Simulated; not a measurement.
# Ti3S6Li3, r2SCAN: a self-consistent calculation at fixed positions

Program: an electronic-structure code (development build), plane waves with its own PAW datasets. The cell is a slab in vacuum. It was generated, and needn't be a real material.

## Input

Lengths are in Å, energies in eV and positions fractional. Keys for the starting density, mixing and convergence are left out.

```yaml
crystal:
  lattice:
    - [6.771899, 0.0, 0.0]
    - [0.844984, -3.23139, 0.0]
    - [0.0, 0.0, 23.73966152]
  atoms:
    - { symbol: Ti, position: [0.002058, 0.885813, 0.3580506] }
    - { symbol: Ti, position: [0.741814, 0.57892, 0.46734886] }
    - { symbol: Ti, position: [0.55471, 0.130411, 0.57865385] }
    - { symbol: S, position: [0.103964, 0.367018, 0.4122113] }
    - { symbol: S, position: [0.879612, 0.998931, 0.52120904] }
    - { symbol: S, position: [0.65889, 0.696777, 0.6419494] }
    - { symbol: S, position: [0.610278, 0.089317, 0.41034263] }
    - { symbol: S, position: [0.404775, 0.646193, 0.5200467] }
    - { symbol: S, position: [0.207596, 0.338853, 0.63554991] }
    - { symbol: Li, position: [0.334658, 0.641537, 0.41950259] }
    - { symbol: Li, position: [0.146145, 0.407933, 0.53377095] }
    - { symbol: Li, position: [0.940931, 0.932441, 0.63763194] }
kpoints:
  mp_grid: { grid: [3, 6, 1], shift: [0.0, 0.0, 0.0] }
magnetization:
  spin_polarized: false
scf:
  occupations: { method: gaussian, width: 0.0228 }
  lower_state_search: "off"
hamiltonian:
  pseudopotentials: { kind: paw }
  xc: r2scan
efield:
  axis: 3
  dipole_correction: true
basis:
  ecutwfc: 500
```

## Result

- Free energy: -13574.3419 eV per cell, -1131.1952 eV per atom (its zero depends on the PAW datasets)
- Energy extrapolated to zero smearing: -13574.3407 eV per cell
- Valence electrons: 81
- k-points at the start of the run: 10
- Spin: not polarised

Electrons near each atom are the smooth valence density's integral over a sphere (radii in Å: Ti 1.40, S 1.32, Li 1.40). The spheres may overlap, only waves up to 11 Å⁻¹ are summed, and the values aren't ionic charges.

| Atom | Electrons |
|---|---|
| Ti 1 | 11.04 |
| Ti 2 | 11.36 |
| Ti 3 | 11.29 |
| S 4 | 5.74 |
| S 5 | 5.64 |
| S 6 | 5.51 |
| S 7 | 5.56 |
| S 8 | 5.60 |
| S 9 | 5.19 |
| Li 10 | 3.53 |
| Li 11 | 3.26 |
| Li 12 | 2.97 |

Long-wave Fourier components of the smooth valence density, as its integral over the cell times exp(-iG·r), in electrons:

| h k l | d, Å | Re | Im |
|---|---|---|---|
| 0 0 1 | 23.740 | -66.4 | -0.19 |
| 0 0 2 | 11.870 | 32.2 | 0.72 |
| 0 0 3 | 7.913 | 0.32 | -1.33 |
| 1 0 0 | 6.552 | 0.89 | 10.6 |
| 1 0 1 | 6.316 | 1.37 | -21.0 |
| 1 0 -1 | 6.316 | 2.40 | 1.07 |
| 0 0 4 | 5.935 | -15.0 | 1.30 |
| 1 0 2 | 5.736 | -7.30 | 23.6 |
| 1 0 -2 | 5.736 | -7.49 | -6.58 |
| 1 0 3 | 5.046 | 11.3 | -17.2 |
| 1 0 -3 | 5.046 | 8.26 | 3.88 |
| 0 0 5 | 4.748 | 11.0 | -0.38 |
| 1 0 4 | 4.399 | -9.18 | 6.95 |
| 1 0 -4 | 4.399 | -1.54 | 2.99 |

This state isn't known to be the ground state.
